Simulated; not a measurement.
# CuPt, PBE +U with spin-orbit coupling: a self-consistent calculation at fixed positions

Program: an electronic-structure code (development build), plane waves with its own PAW datasets. The cell is a crystal's, with a point defect. It was generated, and needn't be a real material.

## Input

Lengths are in Å, energies in eV and positions fractional. Keys for the starting density, mixing and convergence are left out.

```yaml
crystal:
  lattice:
    - [0.001936, 2.680022, 2.66239]
    - [2.860016, 0.026059, 2.638266]
    - [2.884117, 2.68, 0.001958]
  atoms:
    - { symbol: Cu, position: [0.742274, 0.746664, 0.760239] }
    - { symbol: Pt, position: [0.000174, 0.008476, 0.000356] }
kpoints:
  mp_grid: { grid: [6, 6, 6], shift: [0.0, 0.0, 0.0] }
magnetization:
  noncollinear: true
  spin_orbit: true
scf:
  occupations: { method: fermi_dirac }
hamiltonian:
  pseudopotentials: { kind: paw_fr }
  xc: pbe
  hubbard:
    projectors: all-electron-ortho-atomic
    sites: [{ species: Pt, l: d, u: 7.41, j: 0.33 }]
basis:
  ecutwfc: 420
```

## Result

- Free energy: -19179.0883 eV per cell, -9589.5442 eV per atom (its zero depends on the PAW datasets)
- Energy extrapolated to zero smearing: -19179.0650 eV per cell
- Valence electrons: 37
- k-points at the start of the run: 112
- Spin: spinor wavefunctions, with every site's spin moment under 0.01 μB

Electrons near each atom are the smooth valence density's integral over a sphere (radii in Å: Cu 1.40, Pt 1.40). The spheres may overlap, only waves up to 11 Å⁻¹ are summed, and the values aren't ionic charges.

| Atom | Electrons |
|---|---|
| Cu 1 | 18.83 |
| Pt 2 | 17.08 |

Eigenvalues of the Hubbard occupation matrices (spin and orbital together):

- Pt 2 5d: 0.94 0.94 0.94 0.94 0.95 0.95 0.98 0.98 0.98 0.98

Long-wave Fourier components of the smooth valence density, as its integral over the cell times exp(-iG·r), in electrons:

| h k l | d, Å | Re | Im |
|---|---|---|---|
| 1 1 1 | 3.157 | 11.5 | -15.4 |
| 1 0 0 | 3.155 | 10.7 | 14.8 |
| 0 0 1 | 3.152 | 12.4 | 14.7 |
| 0 1 0 | 3.116 | 11.0 | 14.1 |
| 0 1 1 | 2.871 | -3.71 | 0.03 |
| 1 0 1 | 2.667 | -3.98 | 0.19 |
| 1 1 0 | 2.649 | -3.99 | -1.48 |
| 1 1 2 | 1.963 | 17.4 | -1.03 |
| 1 0 -1 | 1.955 | 17.3 | 1.27 |
| 1 -1 0 | 1.945 | 17.3 | 0.63 |
| 1 2 1 | 1.939 | 17.2 | -0.38 |
| 2 1 1 | 1.889 | 16.6 | 0.25 |
| 0 1 -1 | 1.870 | 16.4 | 0.63 |
| 0 1 2 | 1.712 | 3.61 | -10.1 |

This state isn't known to be the ground state.
